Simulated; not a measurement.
# O4ClBi2Dy, PBE: a self-consistent calculation at fixed positions

Program: an electronic-structure code (development build), plane waves with its own PAW datasets. The cell matches entry 1526497 of the Crystallography Open Database, at 0.981 times its volume per atom.

## Input

Lengths are in Å, energies in eV and positions fractional. Keys for the starting density, mixing and convergence are left out.

```yaml
crystal:
  lattice:
    - [3.831142, 0.0, 0.0]
    - [0.0, 3.831142, 0.0]
    - [0.0, 0.0, 8.837046]
  atoms:
    - { symbol: O, position: [0.5, 0.0, 0.842] }
    - { symbol: O, position: [0.0, 0.5, 0.842] }
    - { symbol: O, position: [0.5, 0.0, 0.158] }
    - { symbol: O, position: [0.0, 0.5, 0.158] }
    - { symbol: Cl, position: [0.0, 0.0, 0.5] }
    - { symbol: Bi, position: [0.5, 0.5, 0.7187] }
    - { symbol: Bi, position: [0.5, 0.5, 0.2813] }
    - { symbol: Dy, position: [0.0, 0.0, 0.0] }
kpoints:
  mp_grid: { grid: [5, 5, 2], shift: [0.0, 0.0, 0.0] }
magnetization:
  spin_polarized: false
scf:
  occupations: { method: fermi_dirac }
  lower_state_search: "off"
hamiltonian:
  pseudopotentials: { kind: paw }
  xc: pbe
basis:
  ecutwfc: 420
```

## Result

- Free energy: -38749.1365 eV per cell, -4843.6421 eV per atom (its zero depends on the PAW datasets)
- Energy extrapolated to zero smearing: -38748.7919 eV per cell
- Valence electrons: 81
- k-points at the start of the run: 12
- Spin: not polarised

Electrons near each atom are the smooth valence density's integral over a sphere (radii in Å: O 0.95, Cl 1.28, Bi 1.40, Dy 1.40). The spheres may overlap, only waves up to 11 Å⁻¹ are summed, and the values aren't ionic charges.

| Atom | Electrons |
|---|---|
| O 1 | 5.71 |
| O 2 | 5.71 |
| O 3 | 5.71 |
| O 4 | 5.71 |
| Cl 5 | 6.20 |
| Bi 6 | 12.80 |
| Bi 7 | 12.80 |
| Dy 8 | 17.95 |

Long-wave Fourier components of the smooth valence density, as its integral over the cell times exp(-iG·r), in electrons:

| h k l | d, Å | Re | Im |
|---|---|---|---|
| 0 0 1 | 8.837 | 19.6 | 0.00 |
| 0 0 2 | 4.418 | -7.46 | 0.00 |
| 0 1 1 | 3.515 | 13.4 | 0.00 |
| 0 1 -1 | 3.515 | 13.4 | 0.00 |
| 1 0 1 | 3.515 | 13.4 | 0.00 |
| 1 0 -1 | 3.515 | 13.4 | 0.00 |
| 0 1 2 | 2.895 | 29.6 | 0.00 |
| 0 1 -2 | 2.895 | 29.6 | 0.00 |
| 1 0 2 | 2.895 | 29.6 | 0.00 |
| 1 0 -2 | 2.895 | 29.6 | 0.00 |
| 1 1 0 | 2.709 | 11.8 | 0.00 |
| 1 -1 0 | 2.709 | 11.8 | 0.00 |
| 1 1 1 | 2.590 | -3.09 | 0.00 |
| 1 1 -1 | 2.590 | -3.09 | 0.00 |

This state isn't known to be the ground state.
